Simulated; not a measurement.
# Zn2Si2Eu2, r2SCAN: a self-consistent calculation at fixed positions

Program: an electronic-structure code (development build), plane waves with its own PAW datasets. The cell is strained, with displaced atoms. It was generated, and needn't be a real material.

## Input

Lengths are in Å, energies in eV and positions fractional. Keys for the starting density, mixing and convergence are left out.

```yaml
crystal:
  lattice:
    - [1.963106, 3.56277, -0.047136]
    - [-2.301253, 3.757999, -0.100378]
    - [0.106634, -0.170572, 8.140854]
  atoms:
    - { symbol: Zn, position: [0.400879, 0.293835, 0.248758] }
    - { symbol: Zn, position: [0.602357, 0.72035, 0.767685] }
    - { symbol: Si, position: [0.318679, 0.328531, 0.721869] }
    - { symbol: Si, position: [0.675038, 0.665425, 0.235273] }
    - { symbol: Eu, position: [0.966771, 0.112873, 0.006472] }
    - { symbol: Eu, position: [0.088416, 0.986132, 0.464803] }
kpoints:
  mp_grid: { grid: [5, 5, 3], shift: [0.5, 0.5, 0.0] }
magnetization:
  spin_polarized: true
scf:
  occupations: { method: fermi_dirac }
hamiltonian:
  pseudopotentials: { kind: paw }
  xc: r2scan
basis:
  ecutwfc: 500
```

## Result

- Free energy: -25491.9110 eV per cell, -4248.6518 eV per atom (its zero depends on the PAW datasets)
- Energy extrapolated to zero smearing: -25491.8375 eV per cell
- Valence electrons: 66
- k-points at the start of the run: 38
- Spin: collinear
- Total spin moment of the cell: about 14.1 μB

Electrons near each atom are the smooth valence density's integral over a sphere (radii in Å: Zn 1.40, Si 1.40, Eu 1.40). The spheres may overlap, only waves up to 11 Å⁻¹ are summed, and the values aren't ionic charges. The spin moments are the program's own, from other spheres that don't overlap.

| Atom | Electrons | Spin moment, μB |
|---|---|---|
| Zn 1 | 11.58 | 0.03 |
| Zn 2 | 11.42 | 0.01 |
| Si 3 | 3.32 | -0.06 |
| Si 4 | 3.53 | -0.04 |
| Eu 5 | 14.88 | 6.67 |
| Eu 6 | 14.88 | 6.67 |

Long-wave Fourier components of the smooth valence density, as its integral over the cell times exp(-iG·r), in electrons:

| h k l | d, Å | Re | Im |
|---|---|---|---|
| 0 0 1 | 8.134 | 1.42 | -4.12 |
| 0 0 2 | 4.067 | -0.19 | 5.10 |
| 0 1 0 | 3.827 | 14.2 | -6.43 |
| 1 1 0 | 3.647 | 10.6 | -10.3 |
| 1 0 0 | 3.535 | 3.93 | -3.40 |
| 0 1 -1 | 3.519 | 12.5 | -4.88 |
| 0 1 1 | 3.409 | -17.4 | -8.42 |
| 1 1 -1 | 3.378 | -13.0 | 1.83 |
| 1 1 1 | 3.280 | 12.4 | -4.94 |
| 1 0 -1 | 3.242 | 9.77 | 10.5 |
| 1 0 1 | 3.242 | -8.26 | 6.26 |
| 0 1 -2 | 2.846 | 22.8 | -8.62 |
| 1 1 -2 | 2.770 | 19.1 | -10.7 |
| 0 1 2 | 2.731 | 16.2 | -1.84 |

This state isn't known to be the ground state.
